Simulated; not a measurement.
# PbVO3, r2SCANh: a self-consistent calculation at fixed positions

Program: an electronic-structure code (development build), plane waves with its own PAW datasets. The cell matches entry 4004042 of the Crystallography Open Database, at 1.000 times its volume per atom.

## Input

Lengths are in Å, energies in eV and positions fractional. Keys for the starting density, mixing and convergence are left out.

```yaml
crystal:
  lattice:
    - [3.80439833, 0.0, 0.0]
    - [0.0, 3.80439833, 0.0]
    - [0.0, 0.0, 4.67740038]
  atoms:
    - { symbol: Pb, position: [0.0, 0.0, 0.0] }
    - { symbol: V, position: [0.5, 0.5, 0.5668], spin: 2.0 }
    - { symbol: O, position: [0.5, 0.5, 0.2102] }
    - { symbol: O, position: [0.5, 0.0, 0.6889] }
    - { symbol: O, position: [0.0, 0.5, 0.6889] }
kpoints:
  mp_grid: { grid: [5, 5, 4], shift: [0, 0, 0] }
magnetization:
  spin_polarized: true
scf:
  occupations: { method: fermi_dirac }
hamiltonian:
  pseudopotentials: { kind: paw }
  xc: r2scanh
basis:
  ecutwfc: 500
```

## Result

- Free energy: -16544.1574 eV per cell, -3308.8315 eV per atom (its zero depends on the PAW datasets)
- Energy extrapolated to zero smearing: -16544.1574 eV per cell
- Valence electrons: 45
- k-points at the start of the run: 18
- Spin: collinear
- Total spin moment of the cell: about 1.0 μB

Electrons near each atom are the smooth valence density's integral over a sphere (radii in Å: Pb 1.40, V 1.40, O 0.95). The spheres may overlap, only waves up to 11 Å⁻¹ are summed, and the values aren't ionic charges. The spin moments are the program's own, from other spheres that don't overlap.

| Atom | Electrons | Spin moment, μB |
|---|---|---|
| Pb 1 | 11.90 | 0.00 |
| V 2 | 13.34 | 0.74 |
| O 3 | 5.72 | -0.09 |
| O 4 | 5.75 | 0.01 |
| O 5 | 5.75 | 0.01 |

Long-wave Fourier components of the smooth valence density, as its integral over the cell times exp(-iG·r), in electrons:

| h k l | d, Å | Re | Im |
|---|---|---|---|
| 0 0 1 | 4.677 | -1.87 | 8.96 |
| 0 1 0 | 3.804 | -5.25 | 0.00 |
| 1 0 0 | 3.804 | -5.25 | 0.00 |
| 0 1 1 | 2.951 | 13.7 | 1.00 |
| 0 1 -1 | 2.951 | 13.7 | -1.00 |
| 1 0 1 | 2.951 | 13.7 | 1.00 |
| 1 0 -1 | 2.951 | 13.7 | -1.00 |
| 1 1 0 | 2.690 | 9.91 | 0.00 |
| 1 -1 0 | 2.690 | 9.91 | 0.00 |
| 0 0 2 | 2.339 | 1.48 | -12.0 |
| 1 1 1 | 2.332 | 3.07 | -7.75 |
| 1 1 -1 | 2.332 | 3.07 | 7.75 |
| 1 -1 1 | 2.332 | 3.07 | -7.75 |
| 1 -1 -1 | 2.332 | 3.07 | 7.75 |

This state isn't known to be the ground state. A hybrid can settle in a wrong state on a partly filled d or f shell, so these values are doubtful.
